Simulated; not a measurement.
# Ir3Hf, PBE with spin-orbit coupling: a self-consistent calculation at fixed positions

Program: an electronic-structure code (development build), plane waves with its own PAW datasets. The cell matches entry 1537853 of the Crystallography Open Database, at 0.966 times its volume per atom.

## Input

Lengths are in Å, energies in eV and positions fractional. Keys for the starting density, mixing and convergence are left out.

```yaml
crystal:
  lattice:
    - [3.88959, 0.0, 0.0]
    - [0.0, 3.88959, 0.0]
    - [0.0, 0.0, 3.88959]
  atoms:
    - { symbol: Ir, position: [0.0, 0.5, 0.5] }
    - { symbol: Ir, position: [0.5, 0.0, 0.5] }
    - { symbol: Ir, position: [0.5, 0.5, 0.0] }
    - { symbol: Hf, position: [0.0, 0.0, 0.0] }
kpoints:
  mp_grid: { grid: [5, 5, 5], shift: [0.5, 0.5, 0.5] }
magnetization:
  noncollinear: true
  spin_orbit: true
scf:
  occupations: { method: fermi_dirac, width: 0.1136 }
hamiltonian:
  pseudopotentials: { kind: paw_fr }
  xc: pbe
basis:
  ecutwfc: 420
```

## Result

- Free energy: -51644.4026 eV per cell, -12911.1007 eV per atom (its zero depends on the PAW datasets)
- Energy extrapolated to zero smearing: -51644.3274 eV per cell
- Valence electrons: 77
- k-points at the start of the run: 10
- Spin: spinor wavefunctions, with every site's spin moment under 0.01 μB

Electrons near each atom are the smooth valence density's integral over a sphere (radii in Å: Ir 1.40, Hf 1.40). The spheres may overlap, only waves up to 11 Å⁻¹ are summed, and the values aren't ionic charges.

| Atom | Electrons |
|---|---|
| Ir 1 | 16.26 |
| Ir 2 | 16.26 |
| Ir 3 | 16.26 |
| Hf 4 | 24.50 |

Long-wave Fourier components of the smooth valence density, as its integral over the cell times exp(-iG·r), in electrons:

| h k l | d, Å | Re | Im |
|---|---|---|---|
| 0 0 1 | 3.890 | 7.93 | 0.00 |
| 0 1 0 | 3.890 | 7.93 | 0.00 |
| 1 0 0 | 3.890 | 7.93 | 0.00 |
| 0 1 1 | 2.750 | 7.32 | 0.00 |
| 0 1 -1 | 2.750 | 7.32 | 0.00 |
| 1 0 1 | 2.750 | 7.32 | 0.00 |
| 1 0 -1 | 2.750 | 7.32 | 0.00 |
| 1 1 0 | 2.750 | 7.32 | 0.00 |
| 1 -1 0 | 2.750 | 7.32 | 0.00 |
| 1 1 1 | 2.246 | 34.3 | 0.00 |
| 1 1 -1 | 2.246 | 34.3 | 0.00 |
| 1 -1 1 | 2.246 | 34.3 | 0.00 |
| 1 -1 -1 | 2.246 | 34.3 | 0.00 |
| 0 0 2 | 1.945 | 27.8 | 0.00 |

This state isn't known to be the ground state.
